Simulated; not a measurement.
# H6Mg2K2SrF2, PBE: a self-consistent calculation at fixed positions

Program: an electronic-structure code (development build), plane waves with its own PAW datasets. The cell is a stack of two films. It was generated, and needn't be a real material.

## Input

Lengths are in Å, energies in eV and positions fractional. Keys for the starting density, mixing and convergence are left out.

```yaml
crystal:
  lattice:
    - [3.98223, 0.080551, -0.015482]
    - [0.080551, 3.973421, -0.039355]
    - [-0.04413, -0.112178, 11.654822]
  atoms:
    - { symbol: H, position: [0.071728, 0.951406, 0.253735] }
    - { symbol: H, position: [0.109358, 0.980408, 0.608494] }
    - { symbol: H, position: [0.556204, 0.970084, 0.081384] }
    - { symbol: H, position: [0.557243, 0.987687, 0.425577] }
    - { symbol: H, position: [0.058817, 0.466595, 0.087714] }
    - { symbol: H, position: [0.078613, 0.517842, 0.436558] }
    - { symbol: Mg, position: [0.074812, 0.957085, 0.080287] }
    - { symbol: Mg, position: [0.095754, 0.945581, 0.422398] }
    - { symbol: K, position: [0.534934, 0.475953, 0.25268] }
    - { symbol: K, position: [0.611245, 0.468294, 0.594174] }
    - { symbol: Sr, position: [0.466116, 0.30345, 0.90202] }
    - { symbol: F, position: [0.504893, 0.837983, 0.790383] }
    - { symbol: F, position: [0.943377, 0.381677, 0.797814] }
kpoints:
  mp_grid: { grid: [5, 5, 2], shift: [0.5, 0.0, 0.5] }
magnetization:
  spin_polarized: false
scf:
  occupations: { method: fermi_dirac }
  lower_state_search: "off"
hamiltonian:
  pseudopotentials: { kind: paw }
  xc: pbe
basis:
  ecutwfc: 420
```

## Result

- Free energy: -12183.9236 eV per cell, -937.2249 eV per atom (its zero depends on the PAW datasets)
- Energy extrapolated to zero smearing: -12183.8917 eV per cell
- Valence electrons: 68
- k-points at the start of the run: 25
- Spin: not polarised

Electrons near each atom are the smooth valence density's integral over a sphere (radii in Å: H 0.66, Mg 1.40, K 1.40, Sr 1.40, F 0.96). The spheres may overlap, only waves up to 11 Å⁻¹ are summed, and the values aren't ionic charges.

| Atom | Electrons |
|---|---|
| H 1 | 0.67 |
| H 2 | 0.58 |
| H 3 | 0.67 |
| H 4 | 0.67 |
| H 5 | 0.66 |
| H 6 | 0.68 |
| Mg 7 | 9.01 |
| Mg 8 | 9.10 |
| K 9 | 7.88 |
| K 10 | 7.86 |
| Sr 11 | 8.19 |
| F 12 | 6.69 |
| F 13 | 6.69 |

Long-wave Fourier components of the smooth valence density, as its integral over the cell times exp(-iG·r), in electrons:

| h k l | d, Å | Re | Im |
|---|---|---|---|
| 0 0 1 | 11.653 | 3.05 | 3.69 |
| 0 0 2 | 5.827 | -2.50 | 6.45 |
| 1 0 0 | 3.980 | -2.21 | -2.75 |
| 0 1 0 | 3.970 | 1.24 | -1.55 |
| 0 0 3 | 3.884 | -9.79 | -7.86 |
| 0 1 -1 | 3.781 | -2.05 | 2.73 |
| 1 0 -1 | 3.774 | 5.40 | 4.85 |
| 1 0 1 | 3.758 | -7.02 | -9.24 |
| 0 1 1 | 3.736 | 6.54 | -11.2 |
| 0 1 -2 | 3.311 | 7.58 | -1.38 |
| 1 0 -2 | 3.297 | 5.61 | -3.93 |
| 1 0 2 | 3.276 | 11.9 | -8.08 |
| 0 1 2 | 3.252 | 13.4 | 1.17 |
| 0 0 4 | 2.913 | -3.90 | -10.8 |

This state isn't known to be the ground state.
